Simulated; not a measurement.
# Rb2Rh6C2Nb2, r2SCAN: a self-consistent calculation at fixed positions

Program: an electronic-structure code (development build), plane waves with its own PAW datasets. The cell is disordered. It was generated, and needn't be a real material.

## Input

Lengths are in Å, energies in eV and positions fractional. Keys for the starting density, mixing and convergence are left out.

```yaml
crystal:
  lattice:
    - [6.180365, -0.367559, 0.256527]
    - [1.006439, 6.049645, 0.942044]
    - [0.159988, -1.042175, 6.466733]
  atoms:
    - { symbol: Rb, position: [0.526925, 0.100709, 0.029681] }
    - { symbol: Rb, position: [0.221856, 0.983603, 0.487334] }
    - { symbol: Rh, position: [0.492311, 0.666635, 0.758815] }
    - { symbol: Rh, position: [0.897732, 0.309944, 0.274807] }
    - { symbol: Rh, position: [0.886997, 0.796798, 0.791787] }
    - { symbol: Rh, position: [0.619175, 0.256247, 0.587388] }
    - { symbol: Rh, position: [0.095861, 0.474728, 0.570276] }
    - { symbol: Rh, position: [0.010993, 0.170944, 0.900562] }
    - { symbol: C, position: [0.80296, 0.455665, 0.789835] }
    - { symbol: C, position: [0.199904, 0.846428, 0.926657] }
    - { symbol: Nb, position: [0.717101, 0.732695, 0.34943] }
    - { symbol: Nb, position: [0.346813, 0.591626, 0.161784] }
kpoints:
  mp_grid: { grid: [3, 3, 3], shift: [0.5, 0.0, 0.0] }
magnetization:
  spin_polarized: false
scf:
  occupations: { method: fermi_dirac }
  lower_state_search: "off"
hamiltonian:
  pseudopotentials: { kind: paw }
  xc: r2scan
basis:
  ecutwfc: 500
```

## Result

- Free energy: -54663.6047 eV per cell, -4555.3004 eV per atom (its zero depends on the PAW datasets)
- Energy extrapolated to zero smearing: -54663.3273 eV per cell
- Valence electrons: 154
- k-points at the start of the run: 14
- Spin: not polarised

Electrons near each atom are the smooth valence density's integral over a sphere (radii in Å: Rb 1.40, Rh 1.40, C 1.06, Nb 1.40). The spheres may overlap, only waves up to 11 Å⁻¹ are summed, and the values aren't ionic charges.

| Atom | Electrons |
|---|---|
| Rb 1 | 7.59 |
| Rb 2 | 7.60 |
| Rh 3 | 16.19 |
| Rh 4 | 16.08 |
| Rh 5 | 16.18 |
| Rh 6 | 15.98 |
| Rh 7 | 16.07 |
| Rh 8 | 16.17 |
| C 9 | 3.46 |
| C 10 | 3.49 |
| Nb 11 | 10.95 |
| Nb 12 | 11.02 |

Long-wave Fourier components of the smooth valence density, as its integral over the cell times exp(-iG·r), in electrons:

| h k l | d, Å | Re | Im |
|---|---|---|---|
| 0 0 1 | 6.534 | -8.72 | 23.2 |
| 0 1 0 | 6.167 | -15.7 | -2.16 |
| 1 0 0 | 6.141 | 12.9 | 14.6 |
| 1 0 1 | 4.653 | 0.30 | -3.39 |
| 1 1 0 | 4.614 | 8.74 | -14.3 |
| 0 1 -1 | 4.506 | 26.6 | 1.23 |
| 0 1 1 | 4.463 | 4.60 | 9.02 |
| 1 0 -1 | 4.316 | 3.90 | -6.62 |
| 1 -1 0 | 4.129 | -4.35 | 18.4 |
| 1 1 1 | 3.860 | 2.28 | -4.04 |
| 1 1 -1 | 3.684 | 20.2 | -9.80 |
| 1 -1 1 | 3.584 | 20.0 | 24.2 |
| 1 -1 -1 | 3.404 | 6.72 | -3.16 |
| 0 0 2 | 3.267 | -13.2 | 5.03 |

This state isn't known to be the ground state.
